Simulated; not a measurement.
# CaSe, PBE: a self-consistent calculation at fixed positions

Program: an electronic-structure code (development build), plane waves with its own PAW datasets. The cell is strained, with displaced atoms. It was generated, and needn't be a real material.

## Input

Lengths are in Å, energies in eV and positions fractional. Keys for the starting density, mixing and convergence are left out.

```yaml
crystal:
  lattice:
    - [-0.002468, 3.046246, 2.953635]
    - [2.983422, -0.001407, 2.952574]
    - [2.948134, 3.009896, 0.033881]
  atoms:
    - { symbol: Ca, position: [0.002179, 0.004526, 0.001581] }
    - { symbol: Se, position: [0.514612, 0.479125, 0.468513] }
kpoints:
  mp_grid: { grid: [5, 5, 5], shift: [0.0, 0.0, 0.5] }
magnetization:
  spin_polarized: false
scf:
  occupations: { method: fermi_dirac }
  lower_state_search: "off"
hamiltonian:
  pseudopotentials: { kind: paw }
  xc: pbe
basis:
  ecutwfc: 420
```

## Result

- Free energy: -7289.9414 eV per cell, -3644.9707 eV per atom (its zero depends on the PAW datasets)
- Energy extrapolated to zero smearing: -7289.9414 eV per cell
- Valence electrons: 26
- k-points at the start of the run: 63
- Spin: not polarised

Electrons near each atom are the smooth valence density's integral over a sphere (radii in Å: Ca 1.40, Se 1.40). The spheres may overlap, only waves up to 11 Å⁻¹ are summed, and the values aren't ionic charges.

| Atom | Electrons |
|---|---|
| Ca 1 | 8.43 |
| Se 2 | 15.16 |

Long-wave Fourier components of the smooth valence density, as its integral over the cell times exp(-iG·r), in electrons:

| h k l | d, Å | Re | Im |
|---|---|---|---|
| 1 0 0 | 3.451 | -5.66 | 1.01 |
| 0 1 0 | 3.451 | -5.61 | -1.75 |
| 1 1 1 | 3.449 | -5.38 | -3.15 |
| 0 0 1 | 3.397 | -5.42 | -2.40 |
| 1 0 1 | 3.028 | 16.6 | 1.04 |
| 0 1 1 | 2.967 | 15.8 | 3.31 |
| 1 1 0 | 2.936 | 16.3 | 0.20 |
| 1 -1 0 | 2.133 | 12.0 | -1.77 |
| 2 1 1 | 2.120 | 12.0 | 0.93 |
| 1 1 2 | 2.106 | 11.2 | 3.19 |
| 1 2 1 | 2.099 | 11.4 | 2.61 |
| 0 1 -1 | 2.096 | 11.9 | -0.61 |
| 1 0 -1 | 2.075 | 11.5 | -2.31 |
| 2 0 1 | 1.828 | -3.90 | -0.20 |

This state isn't known to be the ground state.
